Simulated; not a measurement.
# Ir4O8, r2SCAN: a self-consistent calculation at fixed positions

Program: an electronic-structure code (development build), plane waves with its own PAW datasets. The cell is strained, with displaced atoms. It was generated, and needn't be a real material.

## Input

Lengths are in Å, energies in eV and positions fractional. Keys for the starting density, mixing and convergence are left out.

```yaml
crystal:
  lattice:
    - [4.451501, 0.074511, -0.054891]
    - [0.074511, 4.550969, 0.033537]
    - [-0.076768, 0.046903, 6.201053]
  atoms:
    - { symbol: Ir, position: [0.972132, 0.985449, 0.995493] }
    - { symbol: Ir, position: [0.919001, 0.990024, 0.494794] }
    - { symbol: Ir, position: [0.475099, 0.481685, 0.255602] }
    - { symbol: Ir, position: [0.515227, 0.475779, 0.732607] }
    - { symbol: O, position: [0.314672, 0.283514, 0.988638] }
    - { symbol: O, position: [0.281391, 0.329994, 0.48745] }
    - { symbol: O, position: [0.189503, 0.818914, 0.215476] }
    - { symbol: O, position: [0.175082, 0.828309, 0.751912] }
    - { symbol: O, position: [0.693031, 0.704423, 0.011722] }
    - { symbol: O, position: [0.635063, 0.719346, 0.473144] }
    - { symbol: O, position: [0.813631, 0.159702, 0.256029] }
    - { symbol: O, position: [0.778013, 0.213353, 0.767405] }
kpoints:
  mp_grid: { grid: [4, 4, 3], shift: [0.0, 0.5, 0.5] }
magnetization:
  spin_polarized: false
scf:
  occupations: { method: fermi_dirac }
  lower_state_search: "off"
hamiltonian:
  pseudopotentials: { kind: paw }
  xc: r2scan
basis:
  ecutwfc: 500
```

## Result

- Free energy: -52327.8801 eV per cell, -4360.6567 eV per atom (its zero depends on the PAW datasets)
- Energy extrapolated to zero smearing: -52327.7778 eV per cell
- Valence electrons: 116
- k-points at the start of the run: 24
- Spin: not polarised

Electrons near each atom are the smooth valence density's integral over a sphere (radii in Å: Ir 1.40, O 0.95). The spheres may overlap, only waves up to 11 Å⁻¹ are summed, and the values aren't ionic charges.

| Atom | Electrons |
|---|---|
| Ir 1 | 17.30 |
| Ir 2 | 16.99 |
| Ir 3 | 16.80 |
| Ir 4 | 16.98 |
| O 5 | 5.74 |
| O 6 | 5.83 |
| O 7 | 5.86 |
| O 8 | 5.77 |
| O 9 | 5.82 |
| O 10 | 5.97 |
| O 11 | 6.02 |
| O 12 | 6.10 |

Long-wave Fourier components of the smooth valence density, as the integral over the cell of the density times exp(-iG·r), in electrons:

| h k l | d, Å | Re | Im |
|---|---|---|---|
| 0 0 1 | 6.199 | -0.33 | -1.45 |
| 0 1 0 | 4.549 | 2.72 | -1.10 |
| 1 0 0 | 4.449 | -2.77 | 6.91 |
| 0 1 1 | 3.695 | 5.08 | -0.05 |
| 1 0 -1 | 3.658 | 5.98 | -3.09 |
| 0 1 -1 | 3.640 | 0.77 | 1.41 |
| 1 0 1 | 3.572 | 1.61 | -3.04 |
| 1 1 0 | 3.235 | 43.8 | 11.7 |
| 1 -1 0 | 3.129 | 43.9 | 4.64 |
| 0 0 2 | 3.099 | 0.44 | 1.46 |
| 1 1 -1 | 2.876 | -1.78 | -3.42 |
| 1 1 1 | 2.860 | 1.61 | -1.26 |
| 1 -1 -1 | 2.825 | -6.28 | -5.14 |
| 1 -1 1 | 2.762 | 4.80 | -9.59 |

This state isn't known to be the ground state.
